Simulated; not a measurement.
# In2, PBE: a self-consistent calculation at fixed positions

Program: an electronic-structure code (development build), plane waves with its own PAW datasets. The system is an isolated atom, molecule or cluster in a periodic box.

## Input

Lengths are in Å, energies in eV and positions fractional. Keys for the starting density, mixing and convergence are left out.

```yaml
crystal:
  lattice:
    - [8.682031, 0.0, 0.0]
    - [0.0, 9.543666, 0.0]
    - [0.0, 0.0, 11.980666]
  atoms:
    - { symbol: In, position: [0.571839, 0.876829, 0.178831] }
    - { symbol: In, position: [0.378952, 0.031814, 0.381329] }
kpoints:
  mp_grid: { grid: [1, 1, 1], shift: [0.0, 0.0, 0.0] }
magnetization:
  spin_polarized: false
scf:
  occupations: { method: fermi_dirac }
  lower_state_search: "off"
hamiltonian:
  pseudopotentials: { kind: paw }
  xc: pbe
basis:
  ecutwfc: 420
```

## Result

- Free energy: -11192.3018 eV per cell, -5596.1509 eV per atom (its zero depends on the PAW datasets)
- Energy extrapolated to zero smearing: -11192.1396 eV per cell
- Valence electrons: 26
- k-points at the start of the run: 1
- Spin: not polarised

Electrons near each atom are the smooth valence density's integral over a sphere (radii in Å: In 1.40). The spheres may overlap, only waves up to 11 Å⁻¹ are summed, and the values aren't ionic charges.

| Atom | Electrons |
|---|---|
| In 1 | 11.26 |
| In 2 | 11.26 |

Long-wave Fourier components of the smooth valence density, as its integral over the cell times exp(-iG·r), in electrons:

| h k l | d, Å | Re | Im |
|---|---|---|---|
| 0 0 1 | 11.981 | -3.74 | -19.6 |
| 0 1 0 | 9.544 | 20.6 | 6.07 |
| 1 0 0 | 8.682 | -19.4 | -3.03 |
| 0 1 1 | 7.465 | 0.98 | -9.94 |
| 0 1 -1 | 7.465 | -10.6 | 20.5 |
| 1 0 1 | 7.030 | 0.79 | 23.1 |
| 1 0 -1 | 7.030 | 2.47 | -6.90 |
| 1 1 0 | 6.422 | -20.3 | -9.59 |
| 1 -1 0 | 6.422 | -10.2 | 1.35 |
| 0 0 2 | 5.990 | -5.95 | 2.36 |
| 1 1 1 | 5.660 | -4.73 | 18.3 |
| 1 1 -1 | 5.660 | 9.30 | -12.7 |
| 1 -1 1 | 5.660 | 6.16 | 18.5 |
| 1 -1 -1 | 5.660 | -0.19 | 3.38 |

This state isn't known to be the ground state.
